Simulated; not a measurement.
# Rb2Au2Se2, r2SCAN +U with spin-orbit coupling: a self-consistent calculation at fixed positions

Program: an electronic-structure code (development build), plane waves with its own PAW datasets. The cell is a known structure type with other elements put in, at an estimated volume. It was generated, and needn't be a real material.

## Input

Lengths are in Å, energies in eV and positions fractional. Keys for the starting density, mixing and convergence are left out.

```yaml
crystal:
  lattice:
    - [3.410528, 4.170821, 0.0]
    - [3.410528, -4.170821, 0.0]
    - [0.0, 0.0, -6.776877]
  atoms:
    - { symbol: Rb, position: [0.3753, 0.6247, 0.75] }
    - { symbol: Rb, position: [0.6247, 0.3753, 0.25] }
    - { symbol: Au, position: [0.0, 0.0, 0.0] }
    - { symbol: Au, position: [0.0, 0.0, 0.5] }
    - { symbol: Se, position: [0.8, 0.2, 0.75] }
    - { symbol: Se, position: [0.2, 0.8, 0.25] }
kpoints:
  mp_grid: { grid: [4, 4, 3], shift: [0.5, 0.5, 0.5] }
magnetization:
  noncollinear: true
  spin_orbit: true
scf:
  occupations: { method: cold, width: 0.0431 }
hamiltonian:
  pseudopotentials: { kind: paw_fr }
  xc: r2scan
  hubbard:
    projectors: all-electron-ortho-atomic
    sites: [{ species: Au, l: d, u_eff: 5.63 }]
    double_counting: amf
basis:
  ecutwfc: 500
```

## Result

- Free energy: -43779.8093 eV per cell, -7296.6349 eV per atom (its zero depends on the PAW datasets)
- Energy extrapolated to zero smearing: -43779.8093 eV per cell
- Valence electrons: 88
- k-points at the start of the run: 12
- Spin: spinor wavefunctions, with every site's spin moment under 0.01 μB

Electrons near each atom are the smooth valence density's integral over a sphere (radii in Å: Rb 1.40, Au 1.40, Se 1.40). The spheres may overlap, only waves up to 11 Å⁻¹ are summed, and the values aren't ionic charges.

| Atom | Electrons |
|---|---|
| Rb 1 | 7.46 |
| Rb 2 | 7.46 |
| Au 3 | 17.96 |
| Au 4 | 17.96 |
| Se 5 | 15.27 |
| Se 6 | 15.27 |

Eigenvalues of the Hubbard occupation matrices (spin and orbital together):

- Au 3 5d: 0.87 0.87 0.99 0.99 0.99 0.99 1.00 1.00 1.00 1.00
- Au 4 5d: 0.87 0.87 0.99 0.99 0.99 0.99 1.00 1.00 1.00 1.00

Long-wave Fourier components of the smooth valence density, as its integral over the cell times exp(-iG·r), in electrons:

| h k l | d, Å | Re | Im |
|---|---|---|---|
| 0 1 0 | 5.280 | 31.5 | 0.00 |
| 1 0 0 | 5.280 | 31.5 | 0.00 |
| 1 -1 0 | 4.171 | 8.18 | 0.00 |
| 0 1 1 | 4.165 | 16.5 | 0.00 |
| 0 1 -1 | 4.165 | -16.5 | 0.00 |
| 1 0 1 | 4.165 | -16.5 | 0.00 |
| 1 0 -1 | 4.165 | 16.5 | 0.00 |
| 1 -1 1 | 3.552 | -24.1 | 0.00 |
| 1 -1 -1 | 3.552 | 24.1 | 0.00 |
| 1 1 0 | 3.410 | 58.7 | 0.00 |
| 0 0 2 | 3.388 | -7.41 | 0.00 |
| 0 1 2 | 2.852 | 21.5 | 0.00 |
| 0 1 -2 | 2.852 | 21.5 | 0.00 |
| 1 0 2 | 2.852 | 21.5 | 0.00 |

This state isn't known to be the ground state.
